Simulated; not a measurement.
# MoPt2, a composed functional: a self-consistent calculation at fixed positions

Program: an electronic-structure code (development build), plane waves with its own PAW datasets. The cell is strained, with displaced atoms. It was generated, and needn't be a real material.

## Input

Lengths are in Å, energies in eV and positions fractional. Keys for the starting density, mixing and convergence are left out.

```yaml
crystal:
  lattice:
    - [0.01412, 0.00787, 3.86534]
    - [2.744617, -0.020673, 0.009911]
    - [1.334261, 4.125784, -1.919434]
  atoms:
    - { symbol: Mo, position: [0.000156, 0.055141, 0.968587] }
    - { symbol: Pt, position: [0.364434, 0.505373, 0.774128] }
    - { symbol: Pt, position: [0.670089, 0.361303, 0.31007] }
kpoints:
  mp_grid: { grid: [5, 7, 4], shift: [0.0, 0.5, 0.0] }
magnetization:
  spin_polarized: false
scf:
  occupations: { method: fermi_dirac }
  lower_state_search: "off"
hamiltonian:
  pseudopotentials: { kind: paw }
  xc:
    exchange: { pbe: { weight: 1.0, kappa: 0.59, mu: 0.1202 } }
    correlation: pbe
basis:
  ecutwfc: 420
```

## Result

- Free energy: -29603.0712 eV per cell, -9867.6904 eV per atom (its zero depends on the PAW datasets)
- Energy extrapolated to zero smearing: -29603.0325 eV per cell
- Valence electrons: 50
- k-points at the start of the run: 71
- Spin: not polarised

Electrons near each atom are the smooth valence density's integral over a sphere (radii in Å: Mo 1.40, Pt 1.40). The spheres may overlap, only waves up to 11 Å⁻¹ are summed, and the values aren't ionic charges.

| Atom | Electrons |
|---|---|
| Mo 1 | 13.39 |
| Pt 2 | 17.89 |
| Pt 3 | 17.47 |

Long-wave Fourier components of the smooth valence density, as its integral over the cell times exp(-iG·r), in electrons:

| h k l | d, Å | Re | Im |
|---|---|---|---|
| 0 0 1 | 4.140 | 6.87 | 2.74 |
| 1 0 0 | 3.508 | -5.10 | 1.55 |
| 1 0 -1 | 3.497 | -9.45 | -4.66 |
| 0 1 0 | 2.617 | -9.25 | -9.16 |
| 0 1 1 | 2.593 | 0.27 | -1.92 |
| 1 0 1 | 2.250 | 17.8 | -3.86 |
| 1 1 0 | 2.245 | 17.6 | 2.29 |
| 1 0 -2 | 2.242 | 15.1 | 2.56 |
| 1 -1 -1 | 2.230 | 19.2 | -3.01 |
| 0 0 2 | 2.070 | -7.05 | 8.50 |
| 1 1 -1 | 1.982 | 7.69 | 0.45 |
| 1 -1 0 | 1.975 | 5.69 | 0.42 |
| 1 1 1 | 1.966 | -2.98 | -0.95 |
| 0 1 -1 | 1.961 | 8.50 | 1.92 |

This state isn't known to be the ground state.
